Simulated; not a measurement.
# CCl2, r2SCAN: a self-consistent calculation at fixed positions

Program: an electronic-structure code (development build), plane waves with its own PAW datasets. The system is an isolated atom, molecule or cluster in a periodic box.

## Input

Lengths are in Å, energies in eV and positions fractional. Keys for the starting density, mixing and convergence are left out.

```yaml
crystal:
  lattice:
    - [8.781532, 0.0, 0.0]
    - [0.0, 9.182906, 0.0]
    - [0.0, 0.0, 9.037959]
  atoms:
    - { symbol: C, position: [0.414490757, 0.496221157, 0.565053352] }
    - { symbol: Cl, position: [0.440300819, 0.603626157, 0.402730707] }
    - { symbol: Cl, position: [0.585509243, 0.396373843, 0.597269293] }
kpoints:
  mp_grid: { grid: [1, 1, 1], shift: [0.0, 0.0, 0.0] }
magnetization:
  spin_polarized: false
scf:
  occupations: { method: fermi_dirac, width: 0.022 }
  lower_state_search: "off"
hamiltonian:
  pseudopotentials: { kind: paw }
  xc: r2scan
basis:
  ecutwfc: 500
```

## Result

- Free energy: -2416.3052 eV per cell, -805.4351 eV per atom (its zero depends on the PAW datasets)
- Energy extrapolated to zero smearing: -2416.3052 eV per cell
- Valence electrons: 18
- k-points at the start of the run: 1
- Spin: not polarised

Electrons near each atom are the smooth valence density's integral over a sphere (radii in Å: C 1.06, Cl 1.28). The spheres may overlap, only waves up to 11 Å⁻¹ are summed, and the values aren't ionic charges.

| Atom | Electrons |
|---|---|
| C 1 | 3.53 |
| Cl 2 | 6.29 |
| Cl 3 | 6.29 |

Long-wave Fourier components of the smooth valence density, as its integral over the cell times exp(-iG·r), in electrons:

| h k l | d, Å | Re | Im |
|---|---|---|---|
| 0 1 0 | 9.183 | -14.0 | -0.09 |
| 0 0 1 | 9.038 | -14.0 | 1.52 |
| 1 0 0 | 8.781 | -14.6 | -1.02 |
| 0 1 1 | 6.441 | 15.1 | -1.37 |
| 0 1 -1 | 6.441 | 6.78 | 1.46 |
| 1 1 0 | 6.347 | 14.5 | 0.98 |
| 1 -1 0 | 6.347 | 8.27 | 1.27 |
| 1 0 1 | 6.298 | 9.16 | -0.01 |
| 1 0 -1 | 6.298 | 13.5 | 1.91 |
| 1 1 1 | 5.194 | -13.2 | 0.29 |
| 1 1 -1 | 5.194 | -9.25 | -2.03 |
| 1 -1 1 | 5.194 | -1.62 | -0.46 |
| 1 -1 -1 | 5.194 | -11.4 | -1.83 |
| 0 2 0 | 4.591 | 5.83 | 0.15 |

This state isn't known to be the ground state.
